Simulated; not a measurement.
# Cl6Pb2Lu, a composed functional: a self-consistent calculation at fixed positions

Program: an electronic-structure code (development build), plane waves with its own PAW datasets. The cell is a known structure type with other elements put in, at an estimated volume. It was generated, and needn't be a real material.

## Input

Lengths are in Å, energies in eV and positions fractional. Keys for the starting density, mixing and convergence are left out.

```yaml
crystal:
  lattice:
    - [7.097854, 0.0, 0.0]
    - [-3.548927, 6.146926, 0.0]
    - [0.0, 0.0, 5.733539]
  atoms:
    - { symbol: Cl, position: [0.171, 0.829, 0.259] }
    - { symbol: Cl, position: [0.171, 0.342, 0.259] }
    - { symbol: Cl, position: [0.658, 0.829, 0.259] }
    - { symbol: Cl, position: [0.829, 0.171, 0.741] }
    - { symbol: Cl, position: [0.342, 0.171, 0.741] }
    - { symbol: Cl, position: [0.829, 0.658, 0.741] }
    - { symbol: Pb, position: [0.3333, 0.6667, 0.255] }
    - { symbol: Pb, position: [0.6667, 0.3333, 0.745] }
    - { symbol: Lu, position: [0.0, 0.0, 0.0] }
kpoints:
  mp_grid: { grid: [3, 3, 3], shift: [0.0, 0.0, 0.0] }
magnetization:
  spin_polarized: false
scf:
  occupations: { method: fermi_dirac, width: 0.1436 }
  lower_state_search: "off"
hamiltonian:
  pseudopotentials: { kind: paw }
  xc: { exchange: { rpbe: 0.69, b88: 0.31 }, correlation: pbe }
basis:
  ecutwfc: 420
```

## Result

- Free energy: -45096.9140 eV per cell, -5010.7682 eV per atom (its zero depends on the PAW datasets)
- Energy extrapolated to zero smearing: -45096.7100 eV per cell
- Valence electrons: 95
- k-points at the start of the run: 10
- Spin: not polarised

Electrons near each atom are the smooth valence density's integral over a sphere (radii in Å: Cl 1.28, Pb 1.40, Lu 1.40). The spheres may overlap, only waves up to 11 Å⁻¹ are summed, and the values aren't ionic charges.

| Atom | Electrons |
|---|---|
| Cl 1 | 6.73 |
| Cl 2 | 6.73 |
| Cl 3 | 6.73 |
| Cl 4 | 6.73 |
| Cl 5 | 6.73 |
| Cl 6 | 6.73 |
| Pb 7 | 13.51 |
| Pb 8 | 13.51 |
| Lu 9 | 23.06 |

Long-wave Fourier components of the smooth valence density, as its integral over the cell times exp(-iG·r), in electrons:

| h k l | d, Å | Re | Im |
|---|---|---|---|
| 1 0 0 | 6.147 | 15.5 | 0.00 |
| 0 1 0 | 6.147 | 15.5 | 0.00 |
| 1 -1 0 | 6.147 | 15.4 | 0.00 |
| 0 0 1 | 5.734 | 19.1 | 0.00 |
| 0 1 1 | 4.193 | 46.0 | 0.00 |
| 0 1 -1 | 4.193 | -5.77 | 0.00 |
| 1 0 1 | 4.193 | -5.77 | 0.00 |
| 1 0 -1 | 4.193 | 46.0 | 0.00 |
| 1 -1 1 | 4.193 | 46.0 | 0.00 |
| 1 -1 -1 | 4.193 | -5.76 | 0.00 |
| 1 1 0 | 3.549 | 27.8 | 0.00 |
| 2 -1 0 | 3.549 | 27.8 | 0.00 |
| 1 -2 0 | 3.549 | 27.8 | 0.00 |
| 2 0 0 | 3.074 | -1.26 | 0.00 |

This state isn't known to be the ground state.
